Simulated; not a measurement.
# AuLi2Sb, a composed functional: a self-consistent calculation at fixed positions

Program: an electronic-structure code (development build), plane waves with its own PAW datasets. The cell is strained, with displaced atoms. It was generated, and needn't be a real material.

## Input

Lengths are in Å, energies in eV and positions fractional. Keys for the starting density, mixing and convergence are left out.

```yaml
crystal:
  lattice:
    - [0.052385, 3.25489, 3.193813]
    - [3.290171, 0.053048, 3.19315]
    - [3.327099, 3.291155, 0.01612]
  atoms:
    - { symbol: Au, position: [0.862647, 0.689006, 0.660737] }
    - { symbol: Li, position: [0.569134, 0.438209, 0.481061] }
    - { symbol: Sb, position: [0.023129, 0.062779, 0.945244] }
    - { symbol: Li, position: [0.23998, 0.275406, 0.219331] }
kpoints:
  mp_grid: { grid: [5, 5, 5], shift: [0.0, 0.5, 0.0] }
magnetization:
  spin_polarized: false
scf:
  occupations: { method: fermi_dirac }
  lower_state_search: "off"
hamiltonian:
  pseudopotentials: { kind: paw }
  xc: { exchange: r2scan, correlation: pbesol }
basis:
  ecutwfc: 500
```

## Result

- Free energy: -20098.3214 eV per cell, -5024.5804 eV per atom (its zero depends on the PAW datasets)
- Energy extrapolated to zero smearing: -20098.3209 eV per cell
- Valence electrons: 40
- k-points at the start of the run: 63
- Spin: not polarised

Electrons near each atom are the smooth valence density's integral over a sphere (radii in Å: Au 1.40, Li 1.40, Sb 1.40). The spheres may overlap, only waves up to 11 Å⁻¹ are summed, and the values aren't ionic charges.

| Atom | Electrons |
|---|---|
| Au 1 | 18.12 |
| Li 2 | 2.75 |
| Sb 3 | 13.46 |
| Li 4 | 2.78 |

Long-wave Fourier components of the smooth valence density, as the integral over the cell of the density times exp(-iG·r), in electrons:

| h k l | d, Å | Re | Im |
|---|---|---|---|
| 1 1 1 | 3.784 | 11.3 | -13.7 |
| 0 0 1 | 3.759 | 0.87 | 13.0 |
| 1 0 0 | 3.705 | 17.5 | 7.71 |
| 0 1 0 | 3.704 | 2.26 | 5.92 |
| 0 1 1 | 3.281 | 1.95 | -9.86 |
| 1 0 1 | 3.246 | -3.13 | 2.64 |
| 1 1 0 | 3.185 | -3.68 | -0.78 |
| 1 1 2 | 2.340 | 16.2 | 8.19 |
| 1 2 1 | 2.291 | 15.7 | 1.94 |
| 1 0 -1 | 2.280 | 11.4 | -12.4 |
| 2 1 1 | 2.279 | 17.0 | -6.45 |
| 1 -1 0 | 2.277 | 13.1 | -6.81 |
| 0 1 -1 | 2.268 | 16.5 | -6.12 |
| 1 2 2 | 1.990 | -1.93 | -1.05 |

This state isn't known to be the ground state.
